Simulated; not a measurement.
# Pb3Y, r2SCAN: a self-consistent calculation at fixed positions

Program: an electronic-structure code (development build), plane waves with its own PAW datasets. The cell is a known structure type with other elements put in, at an estimated volume. It was generated, and needn't be a real material.

## Input

Lengths are in Å, energies in eV and positions fractional. Keys for the starting density, mixing and convergence are left out.

```yaml
crystal:
  lattice:
    - [4.795774, 0.0, 0.0]
    - [0.0, 4.795774, 0.0]
    - [0.0, 0.0, 4.795774]
  atoms:
    - { symbol: Pb, position: [0.0, 0.5, 0.5] }
    - { symbol: Pb, position: [0.5, 0.0, 0.5] }
    - { symbol: Pb, position: [0.5, 0.5, 0.0] }
    - { symbol: "Y", position: [0.0, 0.0, 0.0] }
kpoints:
  mp_grid: { grid: [4, 4, 4], shift: [0.5, 0.5, 0.5] }
magnetization:
  spin_polarized: false
scf:
  occupations: { method: fermi_dirac, width: 0.0123 }
  lower_state_search: "off"
hamiltonian:
  pseudopotentials: { kind: paw }
  xc: r2scan
basis:
  ecutwfc: 500
```

## Result

- Free energy: -39623.7917 eV per cell, -9905.9479 eV per atom (its zero depends on the PAW datasets)
- Energy extrapolated to zero smearing: -39623.7917 eV per cell
- Valence electrons: 53
- k-points at the start of the run: 4
- Spin: not polarised

Electrons near each atom are the smooth valence density's integral over a sphere (radii in Å: Pb 1.40, Y 1.40). The spheres may overlap, only waves up to 11 Å⁻¹ are summed, and the values aren't ionic charges.

| Atom | Electrons |
|---|---|
| Pb 1 | 12.10 |
| Pb 2 | 12.10 |
| Pb 3 | 12.10 |
| Y 4 | 8.79 |

Long-wave Fourier components of the smooth valence density, as its integral over the cell times exp(-iG·r), in electrons:

| h k l | d, Å | Re | Im |
|---|---|---|---|
| 0 0 1 | 4.796 | -2.89 | 0.00 |
| 0 1 0 | 4.796 | -2.89 | 0.00 |
| 1 0 0 | 4.796 | -2.89 | 0.00 |
| 0 1 1 | 3.391 | -2.62 | 0.00 |
| 0 1 -1 | 3.391 | -2.62 | 0.00 |
| 1 0 1 | 3.391 | -2.62 | 0.00 |
| 1 0 -1 | 3.391 | -2.62 | 0.00 |
| 1 1 0 | 3.391 | -2.62 | 0.00 |
| 1 -1 0 | 3.391 | -2.62 | 0.00 |
| 1 1 1 | 2.769 | 25.2 | 0.00 |
| 1 1 -1 | 2.769 | 25.2 | 0.00 |
| 1 -1 1 | 2.769 | 25.2 | 0.00 |
| 1 -1 -1 | 2.769 | 25.2 | 0.00 |
| 0 0 2 | 2.398 | 20.9 | 0.00 |

This state isn't known to be the ground state.
